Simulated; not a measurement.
# Pt3Bi, PBE0: a self-consistent calculation at fixed positions

Program: an electronic-structure code (development build), plane waves with its own PAW datasets. The cell is a known structure type with other elements put in, at an estimated volume. It was generated, and needn't be a real material.

## Input

Lengths are in Å, energies in eV and positions fractional. Keys for the starting density, mixing and convergence are left out.

```yaml
crystal:
  lattice:
    - [4.169908, 0.0, 0.0]
    - [0.0, 4.169908, 0.0]
    - [0.0, 0.0, 4.169908]
  atoms:
    - { symbol: Pt, position: [0.5, 0.5, 0.0] }
    - { symbol: Pt, position: [0.0, 0.5, 0.5] }
    - { symbol: Pt, position: [0.5, 0.0, 0.5] }
    - { symbol: Bi, position: [0.0, 0.0, 0.0] }
kpoints:
  mp_grid: { grid: [3, 3, 3], shift: [0, 0, 0] }
magnetization:
  spin_polarized: false
scf:
  occupations: { method: fermi_dirac }
hamiltonian:
  pseudopotentials: { kind: paw }
  xc: pbe0
basis:
  ecutwfc: 420
```

## Result

The hybrid ran on the mesh above. Its free energy and density were then corrected to a 4×4×4 mesh, by adding the change that a PBE run showed between the two meshes.

- Free energy: -49964.5202 eV per cell, -12491.1300 eV per atom (its zero depends on the PAW datasets)
- Valence electrons: 69
- k-points at the start of the run: 4
- Spin: not polarised

Electrons near each atom are the smooth valence density's integral over a sphere (radii in Å: Pt 1.40, Bi 1.40). The spheres may overlap, only waves up to 11 Å⁻¹ are summed, and the values aren't ionic charges.

| Atom | Electrons |
|---|---|
| Pt 1 | 16.95 |
| Pt 2 | 16.95 |
| Pt 3 | 16.95 |
| Bi 4 | 12.79 |

Long-wave Fourier components of the smooth valence density, as its integral over the cell times exp(-iG·r), in electrons:

| h k l | d, Å | Re | Im |
|---|---|---|---|
| 0 0 1 | 4.170 | -3.43 | 0.00 |
| 0 1 0 | 4.170 | -3.43 | 0.00 |
| 1 0 0 | 4.170 | -3.43 | 0.00 |
| 0 1 1 | 2.949 | -3.02 | 0.00 |
| 0 1 -1 | 2.949 | -3.02 | 0.00 |
| 1 0 1 | 2.949 | -3.02 | 0.00 |
| 1 0 -1 | 2.949 | -3.02 | 0.00 |
| 1 1 0 | 2.949 | -3.02 | 0.00 |
| 1 -1 0 | 2.949 | -3.02 | 0.00 |
| 1 1 1 | 2.408 | 31.4 | 0.00 |
| 1 1 -1 | 2.408 | 31.4 | 0.00 |
| 1 -1 1 | 2.408 | 31.4 | 0.00 |
| 1 -1 -1 | 2.408 | 31.4 | 0.00 |
| 0 0 2 | 2.085 | 25.4 | 0.00 |

This state isn't known to be the ground state.
